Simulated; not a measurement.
# Cd2Cu2F8, PBE: a self-consistent calculation at fixed positions

Program: an electronic-structure code (development build), plane waves with its own PAW datasets. The cell matches entry 4030528 of the Crystallography Open Database, at 0.975 times its volume per atom.

## Input

Lengths are in Å, energies in eV and positions fractional. Keys for the starting density, mixing and convergence are left out.

```yaml
crystal:
  lattice:
    - [-2.641313, 2.641313, 5.11605671]
    - [2.641313, -2.641313, 5.11605671]
    - [2.641313, 2.641313, -5.11605671]
  atoms:
    - { symbol: Cd, position: [0.25, 0.25, 0.0] }
    - { symbol: Cd, position: [0.75, 0.75, 0.0] }
    - { symbol: Cu, position: [0.5, 0.0, 0.5] }
    - { symbol: Cu, position: [0.0, 0.5, 0.5] }
    - { symbol: F, position: [0.8101, 0.3101, 0.8662] }
    - { symbol: F, position: [0.3101, 0.4439, 0.5] }
    - { symbol: F, position: [0.4439, 0.9439, 0.1338] }
    - { symbol: F, position: [0.9439, 0.8101, 0.5] }
    - { symbol: F, position: [0.6899, 0.5561, 0.5] }
    - { symbol: F, position: [0.1899, 0.6899, 0.1338] }
    - { symbol: F, position: [0.0561, 0.1899, 0.5] }
    - { symbol: F, position: [0.5561, 0.0561, 0.8662] }
kpoints:
  mp_grid: { grid: [4, 4, 5], shift: [0.0, 0.0, 0.0] }
magnetization:
  spin_polarized: true
scf:
  occupations: { method: methfessel_paxton, width: 0.2595 }
hamiltonian:
  pseudopotentials: { kind: paw }
  xc: pbe
basis:
  ecutwfc: 420
```

## Result

- Free energy: -36225.8779 eV per cell, -3018.8232 eV per atom (its zero depends on the PAW datasets)
- Energy extrapolated to zero smearing: -36225.8782 eV per cell
- Valence electrons: 134
- k-points at the start of the run: 27
- Spin: collinear
- Total spin moment of the cell: about 2.0 μB

Electrons near each atom are the smooth valence density's integral over a sphere (radii in Å: Cd 1.40, Cu 1.40, F 0.96). The spheres may overlap, only waves up to 11 Å⁻¹ are summed, and the values aren't ionic charges. The spin moments are the program's own, from other spheres that don't overlap.

| Atom | Electrons | Spin moment, μB |
|---|---|---|
| Cd 1 | 18.64 | 0.01 |
| Cd 2 | 18.64 | 0.01 |
| Cu 3 | 19.09 | 0.71 |
| Cu 4 | 19.09 | 0.71 |
| F 5 | 6.72 | 0.07 |
| F 6 | 6.72 | 0.07 |
| F 7 | 6.72 | 0.07 |
| F 8 | 6.72 | 0.07 |
| F 9 | 6.72 | 0.07 |
| F 10 | 6.72 | 0.07 |
| F 11 | 6.72 | 0.07 |
| F 12 | 6.72 | 0.07 |

Long-wave Fourier components of the smooth valence density, as its integral over the cell times exp(-iG·r), in electrons:

| h k l | d, Å | Re | Im |
|---|---|---|---|
| 1 1 -1 | 5.116 | -1.46 | 0.00 |
| 0 0 1 | 3.735 | -9.00 | 0.00 |
| 1 -1 0 | 3.735 | -9.00 | 0.00 |
| 0 2 -1 | 3.017 | -55.7 | 0.00 |
| 1 1 0 | 3.017 | -55.7 | 0.00 |
| 1 1 -2 | 3.017 | -55.7 | 0.00 |
| 2 0 -1 | 3.017 | -55.7 | 0.00 |
| 1 -1 1 | 2.641 | 24.6 | 0.00 |
| 1 -1 -1 | 2.641 | 24.6 | 0.00 |
| 2 2 -2 | 2.558 | 11.0 | 0.00 |
| 0 2 0 | 2.347 | 3.67 | 0.00 |
| 0 2 -2 | 2.347 | 3.67 | 0.00 |
| 2 0 0 | 2.347 | 3.67 | 0.00 |
| 2 0 -2 | 2.347 | 3.67 | 0.00 |

This state isn't known to be the ground state.
